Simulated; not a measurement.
# Se4TiZrTe, PBE: a self-consistent calculation at fixed positions

Program: an electronic-structure code (development build), plane waves with its own PAW datasets. The cell is a crystal's, with a point defect. It was generated, and needn't be a real material.

## Input

Lengths are in Å, energies in eV and positions fractional. Keys for the starting density, mixing and convergence are left out.

```yaml
crystal:
  lattice:
    - [6.451011, 0.107317, 0.028345]
    - [0.064548, 3.765919, -0.053524]
    - [0.02881, -0.090447, 6.501834]
  atoms:
    - { symbol: Se, position: [0.217512, 0.035927, 0.335009] }
    - { symbol: Se, position: [0.785001, 0.972226, 0.673614] }
    - { symbol: Ti, position: [0.053699, 0.93223, 0.984607] }
    - { symbol: Se, position: [0.237364, 0.501496, 0.8252] }
    - { symbol: Se, position: [0.76866, 0.491909, 0.175826] }
    - { symbol: Zr, position: [0.007547, 0.463364, 0.517348] }
    - { symbol: Te, position: [0.530061, 0.351759, 0.453067] }
kpoints:
  mp_grid: { grid: [3, 5, 3], shift: [0.5, 0.5, 0.5] }
magnetization:
  spin_polarized: false
scf:
  occupations: { method: fermi_dirac }
  lower_state_search: "off"
hamiltonian:
  pseudopotentials: { kind: paw }
  xc: pbe
basis:
  ecutwfc: 420
```

## Result

- Free energy: -35542.0025 eV per cell, -5077.4289 eV per atom (its zero depends on the PAW datasets)
- Energy extrapolated to zero smearing: -35541.9142 eV per cell
- Valence electrons: 104
- k-points at the start of the run: 23
- Spin: not polarised

Electrons near each atom are the smooth valence density's integral over a sphere (radii in Å: Se 1.40, Ti 1.40, Zr 1.40, Te 1.40). The spheres may overlap, only waves up to 11 Å⁻¹ are summed, and the values aren't ionic charges.

| Atom | Electrons |
|---|---|
| Se 1 | 15.44 |
| Se 2 | 15.29 |
| Ti 3 | 11.02 |
| Se 4 | 15.36 |
| Se 5 | 15.15 |
| Zr 6 | 10.43 |
| Te 7 | 14.25 |

Long-wave Fourier components of the smooth valence density, as its integral over the cell times exp(-iG·r), in electrons:

| h k l | d, Å | Re | Im |
|---|---|---|---|
| 0 0 1 | 6.500 | -13.8 | -1.57 |
| 1 0 0 | 6.448 | 15.2 | -1.41 |
| 1 0 1 | 4.600 | 12.2 | 0.75 |
| 1 0 -1 | 4.556 | 8.32 | -9.45 |
| 0 1 0 | 3.763 | -6.57 | -8.12 |
| 1 1 0 | 3.299 | 7.41 | 6.28 |
| 0 1 -1 | 3.297 | 4.93 | 10.5 |
| 0 0 2 | 3.250 | -3.42 | 6.44 |
| 2 0 0 | 3.224 | -21.5 | -7.96 |
| 0 1 1 | 3.217 | -9.38 | 14.4 |
| 1 -1 0 | 3.203 | 9.80 | -12.0 |
| 1 1 -1 | 2.966 | 41.9 | -2.35 |
| 1 1 1 | 2.918 | -30.5 | -4.80 |
| 1 0 2 | 2.913 | 35.3 | -7.41 |

This state isn't known to be the ground state.
